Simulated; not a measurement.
# Sb2Pt2Zn2, a composed functional: a self-consistent calculation at fixed positions

Program: an electronic-structure code (development build), plane waves with its own PAW datasets. The cell is a known structure type with other elements put in, at an estimated volume, with no exact symmetry. It was generated, and needn't be a real material.

## Input

Lengths are in Å, energies in eV and positions fractional. Keys for the starting density, mixing and convergence are left out.

```yaml
crystal:
  lattice:
    - [4.68075515, 0.00504087, -0.03500626]
    - [-2.33601211, 4.11336243, 0.04567885]
    - [-0.04510108, 0.04191531, 6.09273001]
  atoms:
    - { symbol: Sb, position: [0.319784, 0.65944, 0.74723] }
    - { symbol: Sb, position: [0.661703, 0.329921, 0.248005] }
    - { symbol: Pt, position: [0.342981, 0.685848, 0.260643] }
    - { symbol: Pt, position: [0.675195, 0.348049, 0.755311] }
    - { symbol: Zn, position: [0.977811, 0.989592, 0.99282] }
    - { symbol: Zn, position: [0.998888, 0.991406, 0.495547] }
kpoints:
  mp_grid: { grid: [5, 5, 3], shift: [0.0, 0.5, 0.0] }
magnetization:
  spin_polarized: false
scf:
  occupations: { method: gaussian, width: 0.0103 }
  lower_state_search: "off"
hamiltonian:
  pseudopotentials: { kind: paw }
  xc: { exchange: r2scan, correlation: pbe }
basis:
  ecutwfc: 500
```

## Result

- Free energy: -44716.8597 eV per cell, -7452.8099 eV per atom (its zero depends on the PAW datasets)
- Energy extrapolated to zero smearing: -44716.8594 eV per cell
- Valence electrons: 90
- k-points at the start of the run: 38
- Spin: not polarised

Electrons near each atom are the smooth valence density's integral over a sphere (radii in Å: Sb 1.40, Pt 1.40, Zn 1.40). The spheres may overlap, only waves up to 11 Å⁻¹ are summed, and the values aren't ionic charges.

| Atom | Electrons |
|---|---|
| Sb 1 | 13.13 |
| Sb 2 | 13.12 |
| Pt 3 | 17.01 |
| Pt 4 | 17.02 |
| Zn 5 | 10.96 |
| Zn 6 | 10.97 |

Long-wave Fourier components of the smooth valence density, as its integral over the cell times exp(-iG·r), in electrons:

| h k l | d, Å | Re | Im |
|---|---|---|---|
| 0 0 1 | 6.092 | -0.60 | 0.21 |
| 0 1 0 | 4.116 | -5.11 | 2.22 |
| 1 0 0 | 4.073 | -4.81 | 1.60 |
| 1 -1 0 | 4.065 | -5.73 | -0.70 |
| 0 1 1 | 3.432 | 4.43 | -3.94 |
| 1 -1 -1 | 3.412 | -3.82 | -0.96 |
| 1 0 -1 | 3.395 | 4.04 | 0.14 |
| 0 1 -1 | 3.389 | -4.17 | 1.44 |
| 1 0 1 | 3.376 | -3.66 | 4.81 |
| 1 -1 1 | 3.351 | 4.28 | 0.56 |
| 0 0 2 | 3.046 | -23.0 | 2.95 |
| 0 1 2 | 2.465 | 30.2 | 0.80 |
| 1 -1 -2 | 2.461 | 31.7 | 0.47 |
| 1 0 -2 | 2.446 | 30.1 | 0.55 |

This state isn't known to be the ground state.
